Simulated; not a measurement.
# Ge6Ta3, PBE: a self-consistent calculation at fixed positions

Program: an electronic-structure code (development build), plane waves with its own PAW datasets. The cell is a slab in vacuum. It was generated, and needn't be a real material.

## Input

Lengths are in Å, energies in eV and positions fractional. Keys for the starting density, mixing and convergence are left out.

```yaml
crystal:
  lattice:
    - [4.994616, 0.0, 0.0]
    - [0.08073, -6.845575, 0.0]
    - [0.0, 0.0, 20.82345031]
  atoms:
    - { symbol: Ge, position: [0.490277, 0.536093, 0.55838207] }
    - { symbol: Ge, position: [0.456415, 0.816833, 0.49259699] }
    - { symbol: Ge, position: [0.69067, 0.198767, 0.45556025] }
    - { symbol: Ge, position: [0.995229, 0.463389, 0.48793317] }
    - { symbol: Ge, position: [0.936542, 0.866436, 0.56443687] }
    - { symbol: Ge, position: [0.677923, 0.184599, 0.59180636] }
    - { symbol: Ta, position: [0.504139, 0.514018, 0.41200845] }
    - { symbol: Ta, position: [0.026709, 0.850079, 0.40819364] }
    - { symbol: Ta, position: [0.199191, 0.169933, 0.52393386] }
kpoints:
  mp_grid: { grid: [4, 3, 1], shift: [0.5, 0.5, 0.0] }
magnetization:
  spin_polarized: false
scf:
  occupations: { method: fermi_dirac, width: 0.1414 }
  lower_state_search: "off"
hamiltonian:
  pseudopotentials: { kind: paw }
  xc: pbe
efield:
  axis: 3
  dipole_correction: true
basis:
  ecutwfc: 420
```

## Result

- Free energy: -55556.7934 eV per cell, -6172.9770 eV per atom (its zero depends on the PAW datasets)
- Energy extrapolated to zero smearing: -55556.4757 eV per cell
- Valence electrons: 123
- k-points at the start of the run: 6
- Spin: not polarised

Electrons near each atom are the smooth valence density's integral over a sphere (radii in Å: Ge 1.40, Ta 1.40). The spheres may overlap, only waves up to 11 Å⁻¹ are summed, and the values aren't ionic charges.

| Atom | Electrons |
|---|---|
| Ge 1 | 12.82 |
| Ge 2 | 13.04 |
| Ge 3 | 13.05 |
| Ge 4 | 13.12 |
| Ge 5 | 12.79 |
| Ge 6 | 12.80 |
| Ta 7 | 10.95 |
| Ta 8 | 10.73 |
| Ta 9 | 11.19 |

Long-wave Fourier components of the smooth valence density, as its integral over the cell times exp(-iG·r), in electrons:

| h k l | d, Å | Re | Im |
|---|---|---|---|
| 0 0 1 | 20.823 | -113 | 0.73 |
| 0 0 2 | 10.412 | 84.9 | -2.32 |
| 0 0 3 | 6.941 | -49.6 | 4.56 |
| 0 1 0 | 6.846 | -1.21 | -2.46 |
| 0 1 1 | 6.503 | 6.88 | 6.85 |
| 0 1 -1 | 6.503 | -3.93 | -1.75 |
| 0 1 2 | 5.720 | -9.69 | -9.60 |
| 0 1 -2 | 5.720 | 5.39 | 4.28 |
| 0 0 4 | 5.206 | 17.1 | -6.26 |
| 1 0 0 | 4.994 | -7.11 | 12.1 |
| 0 1 3 | 4.874 | 7.92 | 9.53 |
| 0 1 -3 | 4.874 | -1.97 | -4.54 |
| 1 0 1 | 4.856 | 2.55 | -11.5 |
| 1 0 -1 | 4.856 | 10.1 | -8.42 |

This state isn't known to be the ground state.
